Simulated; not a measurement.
# Au3Y3Tl3, ωPBEh: a self-consistent calculation at fixed positions

Program: an electronic-structure code (development build), plane waves with its own PAW datasets. The cell is a known structure type with other elements put in, then strained and with its atoms displaced. It was generated, and needn't be a real material.

## Input

Lengths are in Å, energies in eV and positions fractional. Keys for the starting density, mixing and convergence are left out.

```yaml
crystal:
  lattice:
    - [4.058272, 6.871084, 0.153184]
    - [-3.770616, 6.705005, 0.084025]
    - [0.035132, 0.069571, 3.966471]
  atoms:
    - { symbol: Au, position: [0.336658, 0.339622, 0.984124] }
    - { symbol: Au, position: [0.656271, 0.658862, 0.985245] }
    - { symbol: "Y", position: [0.592839, 0.396371, 0.534845] }
    - { symbol: "Y", position: [0.426449, 0.021345, 0.485917] }
    - { symbol: "Y", position: [0.013667, 0.573401, 0.499072] }
    - { symbol: Au, position: [0.999399, 0.992709, 0.511634] }
    - { symbol: Tl, position: [0.250547, 0.775388, 0.976624] }
    - { symbol: Tl, position: [0.759561, 0.989773, 0.994268] }
    - { symbol: Tl, position: [0.013034, 0.234125, 0.998944] }
kpoints:
  mp_grid: { grid: [2, 2, 3], shift: [0, 0, 0] }
magnetization:
  spin_polarized: false
scf:
  occupations: { method: fermi_dirac }
hamiltonian:
  pseudopotentials: { kind: paw }
  xc: wpbeh
basis:
  ecutwfc: 420
```

## Result

The hybrid ran on the mesh above. Its free energy and density were then corrected to a 3×3×5 mesh, by adding the change that a PBE run showed between the two meshes.

- Free energy: -85284.2289 eV per cell, -9476.0254 eV per atom (its zero depends on the PAW datasets)
- Valence electrons: 129
- k-points at the start of the run: 8
- Spin: not polarised

Electrons near each atom are the smooth valence density's integral over a sphere (radii in Å: Au 1.40, Y 1.40, Tl 1.40). The spheres may overlap, only waves up to 11 Å⁻¹ are summed, and the values aren't ionic charges.

| Atom | Electrons |
|---|---|
| Au 1 | 18.00 |
| Au 2 | 17.90 |
| Y 3 | 8.77 |
| Y 4 | 8.77 |
| Y 5 | 8.73 |
| Au 6 | 18.11 |
| Tl 7 | 11.44 |
| Tl 8 | 11.46 |
| Tl 9 | 11.43 |

Long-wave Fourier components of the smooth valence density, as its integral over the cell times exp(-iG·r), in electrons:

| h k l | d, Å | Re | Im |
|---|---|---|---|
| 1 0 0 | 6.903 | 3.88 | -1.11 |
| 1 1 0 | 6.780 | 6.56 | 1.07 |
| 0 1 0 | 6.656 | 6.38 | -1.35 |
| 2 1 0 | 3.987 | 25.2 | -2.76 |
| 0 0 1 | 3.964 | 20.5 | 6.33 |
| 1 -1 0 | 3.911 | 27.0 | 3.33 |
| 1 2 0 | 3.845 | 27.5 | 6.89 |
| 1 0 1 | 3.486 | -14.5 | -1.97 |
| 1 1 1 | 3.475 | -11.7 | -0.98 |
| 2 0 0 | 3.451 | 5.80 | -2.43 |
| 0 1 1 | 3.410 | -13.3 | -0.09 |
| 0 1 -1 | 3.402 | -12.6 | 2.84 |
| 1 0 -1 | 3.391 | -14.4 | 0.02 |
| 2 2 0 | 3.390 | 1.13 | -3.30 |

This state isn't known to be the ground state.
